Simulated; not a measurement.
# Ta5F5, r2SCAN: a self-consistent calculation at fixed positions

Program: an electronic-structure code (development build), plane waves with its own PAW datasets. The cell is a slab in vacuum. It was generated, and needn't be a real material.

## Input

Lengths are in Å, energies in eV and positions fractional. Keys for the starting density, mixing and convergence are left out.

```yaml
crystal:
  lattice:
    - [3.267812, 0.0, 0.0]
    - [1.622793, -2.734914, 0.0]
    - [0.0, 0.0, 28.98772532]
  atoms:
    - { symbol: Ta, position: [0.265461, 0.209525, 0.34378177] }
    - { symbol: Ta, position: [0.492649, 0.60955, 0.43016116] }
    - { symbol: Ta, position: [0.81001, 0.932923, 0.52128251] }
    - { symbol: Ta, position: [0.109354, 0.356193, 0.61360818] }
    - { symbol: Ta, position: [0.280873, 0.760234, 0.70677244] }
    - { symbol: F, position: [0.659269, 0.563033, 0.29322756] }
    - { symbol: F, position: [0.74, 0.999331, 0.38284953] }
    - { symbol: F, position: [0.1814, 0.273888, 0.47011799] }
    - { symbol: F, position: [0.468903, 0.590519, 0.56657685] }
    - { symbol: F, position: [0.758981, 0.001577, 0.662465] }
kpoints:
  mp_grid: { grid: [6, 7, 1], shift: [0.0, 0.0, 0.0] }
magnetization:
  spin_polarized: false
scf:
  occupations: { method: fermi_dirac }
  lower_state_search: "off"
hamiltonian:
  pseudopotentials: { kind: paw }
  xc: r2scan
efield:
  axis: 3
  dipole_correction: true
basis:
  ecutwfc: 500
```

## Result

- Free energy: -53755.4930 eV per cell, -5375.5493 eV per atom (its zero depends on the PAW datasets)
- Energy extrapolated to zero smearing: -53755.3864 eV per cell
- Valence electrons: 100
- k-points at the start of the run: 22
- Spin: not polarised

Electrons near each atom are the smooth valence density's integral over a sphere (radii in Å: Ta 1.40, F 0.96). The spheres may overlap, only waves up to 11 Å⁻¹ are summed, and the values aren't ionic charges.

| Atom | Electrons |
|---|---|
| Ta 1 | 11.69 |
| Ta 2 | 11.35 |
| Ta 3 | 11.15 |
| Ta 4 | 11.16 |
| Ta 5 | 11.09 |
| F 6 | 6.70 |
| F 7 | 7.04 |
| F 8 | 6.88 |
| F 9 | 6.86 |
| F 10 | 6.88 |

Long-wave Fourier components of the smooth valence density, as its integral over the cell times exp(-iG·r), in electrons:

| h k l | d, Å | Re | Im |
|---|---|---|---|
| 0 0 1 | 28.988 | -68.7 | 2.45 |
| 0 0 2 | 14.494 | 9.04 | 0.71 |
| 0 0 3 | 9.663 | 20.8 | -4.83 |
| 0 0 4 | 7.247 | -9.01 | 2.93 |
| 0 0 5 | 5.798 | -8.68 | 2.49 |
| 0 0 6 | 4.831 | 5.95 | -3.66 |
| 0 0 7 | 4.141 | 5.74 | -0.35 |
| 0 0 8 | 3.623 | -6.19 | 3.37 |
| 0 0 9 | 3.221 | -1.86 | -1.76 |
| 0 0 10 | 2.899 | 2.85 | -1.84 |
| 1 0 0 | 2.810 | -6.53 | -1.35 |
| 1 1 0 | 2.800 | -0.75 | 0.39 |
| 1 0 1 | 2.797 | 8.73 | 6.53 |
| 1 0 -1 | 2.797 | -1.38 | -5.72 |

This state isn't known to be the ground state.
